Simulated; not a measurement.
# B2Ru3Sm, PBE: a self-consistent calculation at fixed positions

Program: an electronic-structure code (development build), plane waves with its own PAW datasets. The cell matches entry 1510820 of the Crystallography Open Database, at 0.986 times its volume per atom.

## Input

Lengths are in Å, energies in eV and positions fractional. Keys for the starting density, mixing and convergence are left out.

```yaml
crystal:
  lattice:
    - [5.5095, 0.0, 0.0]
    - [-2.75475, 4.77137, 0.0]
    - [0.0, 0.0, 2.982654]
  atoms:
    - { symbol: B, position: [0.3333, 0.6667, 0.0] }
    - { symbol: B, position: [0.6666, 0.3333, 0.0] }
    - { symbol: Ru, position: [0.5, 0.0, 0.5] }
    - { symbol: Ru, position: [0.5, 0.5, 0.5] }
    - { symbol: Ru, position: [0.0, 0.5, 0.5] }
    - { symbol: Sm, position: [0.0, 0.0, 0.0] }
kpoints:
  mp_grid: { grid: [4, 4, 6], shift: [0.0, 0.0, 0.0] }
magnetization:
  spin_polarized: false
scf:
  occupations: { method: fermi_dirac }
  lower_state_search: "off"
hamiltonian:
  pseudopotentials: { kind: paw }
  xc: pbe
basis:
  ecutwfc: 420
```

## Result

- Free energy: -26190.8968 eV per cell, -4365.1495 eV per atom (its zero depends on the PAW datasets)
- Energy extrapolated to zero smearing: -26190.5622 eV per cell
- Valence electrons: 70
- k-points at the start of the run: 28
- Spin: not polarised

Electrons near each atom are the smooth valence density's integral over a sphere (radii in Å: B 1.15, Ru 1.40, Sm 1.40). The spheres may overlap, only waves up to 11 Å⁻¹ are summed, and the values aren't ionic charges.

| Atom | Electrons |
|---|---|
| B 1 | 3.21 |
| B 2 | 3.21 |
| Ru 3 | 15.53 |
| Ru 4 | 15.52 |
| Ru 5 | 15.52 |
| Sm 6 | 13.85 |

Long-wave Fourier components of the smooth valence density, as its integral over the cell times exp(-iG·r), in electrons:

| h k l | d, Å | Re | Im |
|---|---|---|---|
| 0 1 0 | 4.771 | -3.00 | 0.00 |
| 1 0 0 | 4.771 | -3.00 | 0.00 |
| 1 -1 0 | 4.771 | -3.00 | 0.00 |
| 0 0 1 | 2.983 | -17.4 | 0.00 |
| 1 1 0 | 2.755 | 1.25 | 0.00 |
| 1 -2 0 | 2.755 | 1.25 | 0.00 |
| 2 -1 0 | 2.755 | 1.25 | 0.00 |
| 0 1 1 | 2.529 | 14.2 | 0.00 |
| 0 1 -1 | 2.529 | 14.2 | 0.00 |
| 1 0 1 | 2.529 | 14.2 | 0.00 |
| 1 0 -1 | 2.529 | 14.2 | 0.00 |
| 1 -1 1 | 2.529 | 14.2 | 0.00 |
| 1 -1 -1 | 2.529 | 14.2 | 0.00 |
| 0 2 0 | 2.386 | 28.1 | 0.00 |

This state isn't known to be the ground state.
